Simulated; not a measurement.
# DyCl6LiCs2, PBE: a self-consistent calculation at fixed positions

Program: an electronic-structure code (development build), plane waves with its own PAW datasets. The cell is a known structure type with other elements put in, at an estimated volume. It was generated, and needn't be a real material.

## Input

Lengths are in Å, energies in eV and positions fractional. Keys for the starting density, mixing and convergence are left out.

```yaml
crystal:
  lattice:
    - [0.0, 5.27472184, 5.27472184]
    - [5.27472184, 0.0, 5.27472184]
    - [5.27472184, 5.27472184, 0.0]
  atoms:
    - { symbol: Dy, position: [0.0, 0.0, 0.0] }
    - { symbol: Cl, position: [0.74954, 0.25046, 0.25046] }
    - { symbol: Cl, position: [0.25046, 0.74954, 0.25046] }
    - { symbol: Cl, position: [0.25046, 0.74954, 0.74954] }
    - { symbol: Cl, position: [0.74954, 0.25046, 0.74954] }
    - { symbol: Cl, position: [0.25046, 0.25046, 0.74954] }
    - { symbol: Cl, position: [0.74954, 0.74954, 0.25046] }
    - { symbol: Li, position: [0.5, 0.5, 0.5] }
    - { symbol: Cs, position: [0.25, 0.25, 0.25] }
    - { symbol: Cs, position: [0.75, 0.75, 0.75] }
kpoints:
  mp_grid: { grid: [3, 3, 3], shift: [0.0, 0.0, 0.0] }
magnetization:
  spin_polarized: true
scf:
  occupations: { method: fermi_dirac }
hamiltonian:
  pseudopotentials: { kind: paw }
  xc: pbe
basis:
  ecutwfc: 420
```

## Result

- Free energy: -28649.6388 eV per cell, -2864.9639 eV per atom (its zero depends on the PAW datasets)
- Energy extrapolated to zero smearing: -28649.5429 eV per cell
- Valence electrons: 83
- k-points at the start of the run: 4
- Spin: collinear
- Total spin moment of the cell: about 5.0 μB

Electrons near each atom are the smooth valence density's integral over a sphere (radii in Å: Dy 1.40, Cl 1.28, Li 1.40, Cs 1.40). The spheres may overlap, only waves up to 11 Å⁻¹ are summed, and the values aren't ionic charges. The spin moments are the program's own, from other spheres that don't overlap.

| Atom | Electrons | Spin moment, μB |
|---|---|---|
| Dy 1 | 17.73 | 4.85 |
| Cl 2 | 6.24 | 0.01 |
| Cl 3 | 6.24 | 0.01 |
| Cl 4 | 6.24 | 0.01 |
| Cl 5 | 6.24 | 0.01 |
| Cl 6 | 6.24 | 0.01 |
| Cl 7 | 6.24 | 0.01 |
| Li 8 | 2.49 | 0.00 |
| Cs 9 | 6.67 | 0.00 |
| Cs 10 | 6.67 | 0.00 |

Long-wave Fourier components of the smooth valence density, as its integral over the cell times exp(-iG·r), in electrons:

| h k l | d, Å | Re | Im |
|---|---|---|---|
| 0 0 1 | 6.091 | 14.7 | 0.00 |
| 0 1 0 | 6.091 | 14.7 | 0.00 |
| 1 0 0 | 6.091 | 14.7 | 0.00 |
| 1 1 1 | 6.091 | 14.7 | 0.00 |
| 0 1 1 | 5.275 | 18.1 | 0.00 |
| 1 0 1 | 5.275 | 18.1 | 0.00 |
| 1 1 0 | 5.275 | 18.1 | 0.00 |
| 0 1 -1 | 3.730 | 15.6 | 0.00 |
| 1 0 -1 | 3.730 | 15.6 | 0.00 |
| 1 1 2 | 3.730 | 15.6 | 0.00 |
| 1 2 1 | 3.730 | 15.6 | 0.00 |
| 1 -1 0 | 3.730 | 15.6 | 0.00 |
| 2 1 1 | 3.730 | 15.6 | 0.00 |
| 0 1 2 | 3.181 | 11.2 | 0.00 |

This state isn't known to be the ground state. An open f shell has many self-consistent states, and a run often ends in a higher one.
